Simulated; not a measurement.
# Ti4V2C4, r2SCAN: a self-consistent calculation at fixed positions

Program: an electronic-structure code (development build), plane waves with its own PAW datasets. The cell is a known structure type with other elements put in, then strained and with its atoms displaced. It was generated, and needn't be a real material.

## Input

Lengths are in Å, energies in eV and positions fractional. Keys for the starting density, mixing and convergence are left out.

```yaml
crystal:
  lattice:
    - [2.917149, -0.031852, -0.024198]
    - [1.510381, -4.842011, 0.007782]
    - [0.059343, 0.029975, -7.303963]
  atoms:
    - { symbol: Ti, position: [0.163959, 0.68958, 0.942566] }
    - { symbol: Ti, position: [0.896475, 0.267866, 0.431223] }
    - { symbol: Ti, position: [0.87532, 0.277356, 0.076767] }
    - { symbol: Ti, position: [0.172995, 0.708794, 0.550763] }
    - { symbol: V, position: [0.409555, 0.188039, 0.753405] }
    - { symbol: V, position: [0.542966, 0.832721, 0.25312] }
    - { symbol: C, position: [0.787146, 0.492619, 0.728877] }
    - { symbol: C, position: [0.237073, 0.532459, 0.256131] }
    - { symbol: C, position: [0.510698, 0.005132, 0.004846] }
    - { symbol: C, position: [0.482287, 0.003519, 0.493319] }
kpoints:
  mp_grid: { grid: [6, 4, 3], shift: [0.0, 0.0, 0.0] }
magnetization:
  spin_polarized: false
scf:
  occupations: { method: fermi_dirac, width: 0.0457 }
  lower_state_search: "off"
hamiltonian:
  pseudopotentials: { kind: paw }
  xc: r2scan
basis:
  ecutwfc: 500
```

## Result

- Free energy: -16864.1641 eV per cell, -1686.4164 eV per atom (its zero depends on the PAW datasets)
- Energy extrapolated to zero smearing: -16864.1461 eV per cell
- Valence electrons: 90
- k-points at the start of the run: 38
- Spin: not polarised

Electrons near each atom are the smooth valence density's integral over a sphere (radii in Å: Ti 1.40, V 1.40, C 1.06). The spheres may overlap, only waves up to 11 Å⁻¹ are summed, and the values aren't ionic charges.

| Atom | Electrons |
|---|---|
| Ti 1 | 11.40 |
| Ti 2 | 11.79 |
| Ti 3 | 11.66 |
| Ti 4 | 11.64 |
| V 5 | 12.84 |
| V 6 | 13.20 |
| C 7 | 3.90 |
| C 8 | 3.93 |
| C 9 | 4.14 |
| C 10 | 4.29 |

Long-wave Fourier components of the smooth valence density, as its integral over the cell times exp(-iG·r), in electrons:

| h k l | d, Å | Re | Im |
|---|---|---|---|
| 0 0 1 | 7.303 | -1.01 | -2.67 |
| 0 1 0 | 4.825 | 0.79 | -1.12 |
| 0 1 -1 | 4.042 | -6.10 | 1.64 |
| 0 1 1 | 4.010 | 4.35 | -2.80 |
| 0 0 2 | 3.651 | 4.61 | 0.34 |
| 0 1 -2 | 2.924 | -1.91 | 1.37 |
| 0 1 2 | 2.900 | -3.27 | 2.44 |
| 1 1 0 | 2.809 | 0.06 | -2.52 |
| 1 0 0 | 2.775 | -0.85 | -5.26 |
| 1 1 1 | 2.633 | -14.2 | 0.28 |
| 1 0 1 | 2.610 | 9.09 | 0.02 |
| 1 1 -1 | 2.610 | 13.0 | 3.36 |
| 1 0 -1 | 2.579 | -9.86 | 1.61 |
| 0 0 3 | 2.434 | -0.65 | -1.82 |

This state isn't known to be the ground state.
